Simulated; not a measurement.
# Mg2Ga2Cl8, r2SCAN: a self-consistent calculation at fixed positions

Program: an electronic-structure code (development build), plane waves with its own PAW datasets. The cell is a known structure type with other elements put in, then strained and with its atoms displaced. It was generated, and needn't be a real material.

## Input

Lengths are in Å, energies in eV and positions fractional. Keys for the starting density, mixing and convergence are left out.

```yaml
crystal:
  lattice:
    - [5.510775, 0.055276, 0.006403]
    - [0.055276, 5.47364, 0.05108]
    - [0.012068, 0.096279, 10.374666]
  atoms:
    - { symbol: Mg, position: [0.008127, 0.009169, 0.505733] }
    - { symbol: Mg, position: [0.995069, 0.982141, 0.013555] }
    - { symbol: Ga, position: [0.001449, 0.50543, 0.236807] }
    - { symbol: Ga, position: [0.520097, 0.012691, 0.746265] }
    - { symbol: Cl, position: [0.241506, 0.270902, 0.385622] }
    - { symbol: Cl, position: [0.270864, 0.775656, 0.633807] }
    - { symbol: Cl, position: [0.797092, 0.726735, 0.403554] }
    - { symbol: Cl, position: [0.731921, 0.223417, 0.635396] }
    - { symbol: Cl, position: [0.226662, 0.729108, 0.102623] }
    - { symbol: Cl, position: [0.285107, 0.205228, 0.882324] }
    - { symbol: Cl, position: [0.761387, 0.271481, 0.128561] }
    - { symbol: Cl, position: [0.728152, 0.796887, 0.876137] }
kpoints:
  mp_grid: { grid: [3, 4, 2], shift: [0.5, 0.0, 0.5] }
magnetization:
  spin_polarized: false
scf:
  occupations: { method: fermi_dirac, width: 0.0919 }
  lower_state_search: "off"
hamiltonian:
  pseudopotentials: { kind: paw }
  xc: r2scan
basis:
  ecutwfc: 500
```

## Result

- Free energy: -20115.6062 eV per cell, -1676.3005 eV per atom (its zero depends on the PAW datasets)
- Energy extrapolated to zero smearing: -20115.5390 eV per cell
- Valence electrons: 102
- k-points at the start of the run: 12
- Spin: not polarised

Electrons near each atom are the smooth valence density's integral over a sphere (radii in Å: Mg 1.40, Ga 1.40, Cl 1.28). The spheres may overlap, only waves up to 11 Å⁻¹ are summed, and the values aren't ionic charges.

| Atom | Electrons |
|---|---|
| Mg 1 | 9.33 |
| Mg 2 | 9.45 |
| Ga 3 | 12.35 |
| Ga 4 | 12.85 |
| Cl 5 | 6.29 |
| Cl 6 | 6.29 |
| Cl 7 | 6.31 |
| Cl 8 | 6.43 |
| Cl 9 | 6.41 |
| Cl 10 | 6.31 |
| Cl 11 | 6.33 |
| Cl 12 | 6.38 |

Long-wave Fourier components of the smooth valence density, as its integral over the cell times exp(-iG·r), in electrons:

| h k l | d, Å | Re | Im |
|---|---|---|---|
| 0 0 1 | 10.373 | 0.93 | 1.49 |
| 1 0 0 | 5.510 | 17.1 | 0.95 |
| 0 1 0 | 5.472 | 19.0 | 0.05 |
| 0 0 2 | 5.187 | -1.97 | -4.39 |
| 0 1 1 | 4.878 | 0.05 | 28.0 |
| 1 0 1 | 4.870 | -1.55 | -26.4 |
| 1 0 -1 | 4.862 | 1.52 | 26.1 |
| 0 1 -1 | 4.803 | -0.15 | -25.1 |
| 1 1 0 | 3.922 | -5.33 | 4.63 |
| 1 -1 0 | 3.844 | -6.28 | -2.14 |
| 0 1 2 | 3.800 | 14.9 | 3.52 |
| 1 0 2 | 3.780 | 16.4 | -5.34 |
| 1 0 -2 | 3.773 | 15.1 | 0.74 |
| 0 1 -2 | 3.730 | 14.3 | 2.67 |

This state isn't known to be the ground state.
